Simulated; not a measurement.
# C2Zr2, PBE: a self-consistent calculation at fixed positions

Program: an electronic-structure code (development build), plane waves with its own PAW datasets. The cell is strained, with displaced atoms. It was generated, and needn't be a real material.

## Input

Lengths are in Å, energies in eV and positions fractional. Keys for the starting density, mixing and convergence are left out.

```yaml
crystal:
  lattice:
    - [-2.201852, 4.895792, 2.460017]
    - [2.485618, 0.107743, 2.528297]
    - [2.402705, 2.452994, 0.190657]
  atoms:
    - { symbol: C, position: [0.979496, 0.022815, 0.993197] }
    - { symbol: C, position: [0.511563, 0.521306, 0.988555] }
    - { symbol: Zr, position: [0.237893, 0.775758, 0.515464] }
    - { symbol: Zr, position: [0.753174, 0.25536, 0.479402] }
kpoints:
  mp_grid: { grid: [4, 6, 7], shift: [0.0, 0.0, 0.5] }
magnetization:
  spin_polarized: false
scf:
  occupations: { method: fermi_dirac }
  lower_state_search: "off"
hamiltonian:
  pseudopotentials: { kind: paw }
  xc: pbe
basis:
  ecutwfc: 420
```

## Result

- Free energy: -8872.2823 eV per cell, -2218.0706 eV per atom (its zero depends on the PAW datasets)
- Energy extrapolated to zero smearing: -8872.2717 eV per cell
- Valence electrons: 32
- k-points at the start of the run: 86
- Spin: not polarised

Electrons near each atom are the smooth valence density's integral over a sphere (radii in Å: C 1.06, Zr 1.40). The spheres may overlap, only waves up to 11 Å⁻¹ are summed, and the values aren't ionic charges.

| Atom | Electrons |
|---|---|
| C 1 | 3.78 |
| C 2 | 3.69 |
| Zr 3 | 10.06 |
| Zr 4 | 10.23 |

Long-wave Fourier components of the smooth valence density, as its integral over the cell times exp(-iG·r), in electrons:

| h k l | d, Å | Re | Im |
|---|---|---|---|
| 1 0 0 | 5.441 | 0.88 | 0.74 |
| 0 1 1 | 2.971 | -2.06 | 0.10 |
| 1 1 1 | 2.944 | -6.69 | 0.36 |
| 0 1 0 | 2.917 | 0.76 | -0.12 |
| 1 0 1 | 2.853 | 0.72 | 0.42 |
| 1 -1 0 | 2.777 | -6.27 | -0.60 |
| 2 0 0 | 2.720 | -6.19 | -0.34 |
| 0 0 1 | 2.650 | -5.91 | 0.08 |
| 2 0 1 | 2.419 | 12.3 | 1.05 |
| 1 1 0 | 2.404 | 12.2 | -1.00 |
| 1 -1 -1 | 2.365 | 11.6 | 1.28 |
| 2 1 1 | 2.325 | 0.73 | 0.58 |
| 2 -1 0 | 2.185 | -1.28 | 0.40 |
| 1 0 -1 | 2.087 | -1.08 | 0.28 |

This state isn't known to be the ground state.
